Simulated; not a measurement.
# Ge2Lu2Au2, a composed functional: a self-consistent calculation at fixed positions

Program: an electronic-structure code (development build), plane waves with its own PAW datasets. The cell is disordered. It was generated, and needn't be a real material.

## Input

Lengths are in Å, energies in eV and positions fractional. Keys for the starting density, mixing and convergence are left out.

```yaml
crystal:
  lattice:
    - [5.004641, -0.76724, -0.064629]
    - [0.385775, 5.103183, -0.606835]
    - [0.744002, -0.265614, 4.605626]
  atoms:
    - { symbol: Ge, position: [0.944141, 0.54161, 0.635681] }
    - { symbol: Ge, position: [0.965557, 0.120617, 0.343392] }
    - { symbol: Lu, position: [0.212351, 0.647023, 0.108065] }
    - { symbol: Lu, position: [0.465249, 0.321575, 0.488892] }
    - { symbol: Au, position: [0.059282, 0.03644, 0.813121] }
    - { symbol: Au, position: [0.598457, 0.864013, 0.691491] }
kpoints:
  mp_grid: { grid: [4, 4, 4], shift: [0.5, 0.0, 0.0] }
magnetization:
  spin_polarized: false
scf:
  occupations: { method: gaussian, width: 0.0174 }
  lower_state_search: "off"
hamiltonian:
  pseudopotentials: { kind: paw }
  xc: { exchange: r2scan, correlation: pbesol }
basis:
  ecutwfc: 500
```

## Result

- Free energy: -64482.0077 eV per cell, -10747.0013 eV per atom (its zero depends on the PAW datasets)
- Energy extrapolated to zero smearing: -64482.0076 eV per cell
- Valence electrons: 116
- k-points at the start of the run: 32
- Spin: not polarised

Electrons near each atom are the smooth valence density's integral over a sphere (radii in Å: Ge 1.40, Lu 1.40, Au 1.40). The spheres may overlap, only waves up to 11 Å⁻¹ are summed, and the values aren't ionic charges.

| Atom | Electrons |
|---|---|
| Ge 1 | 13.48 |
| Ge 2 | 13.55 |
| Lu 3 | 23.02 |
| Lu 4 | 23.06 |
| Au 5 | 18.27 |
| Au 6 | 18.15 |

Long-wave Fourier components of the smooth valence density, as the integral over the cell of the density times exp(-iG·r), in electrons:

| h k l | d, Å | Re | Im |
|---|---|---|---|
| 0 1 0 | 5.080 | 0.79 | 0.98 |
| 1 0 0 | 4.997 | 9.06 | -15.2 |
| 0 0 1 | 4.564 | -18.4 | 13.0 |
| 0 1 -1 | 3.683 | 10.5 | 12.4 |
| 1 -1 0 | 3.657 | 3.61 | 7.00 |
| 1 0 1 | 3.641 | 2.97 | -20.1 |
| 1 1 0 | 3.475 | 12.6 | 15.5 |
| 1 -1 1 | 3.209 | -11.3 | 22.2 |
| 0 1 1 | 3.166 | -2.46 | 37.0 |
| 1 0 -1 | 3.152 | 31.2 | -15.8 |
| 1 1 -1 | 2.769 | -0.57 | 17.6 |
| 1 1 1 | 2.760 | 27.0 | -26.2 |
| 1 -1 -1 | 2.596 | -19.6 | 5.23 |
| 0 2 0 | 2.540 | 1.77 | -10.5 |

This state isn't known to be the ground state.
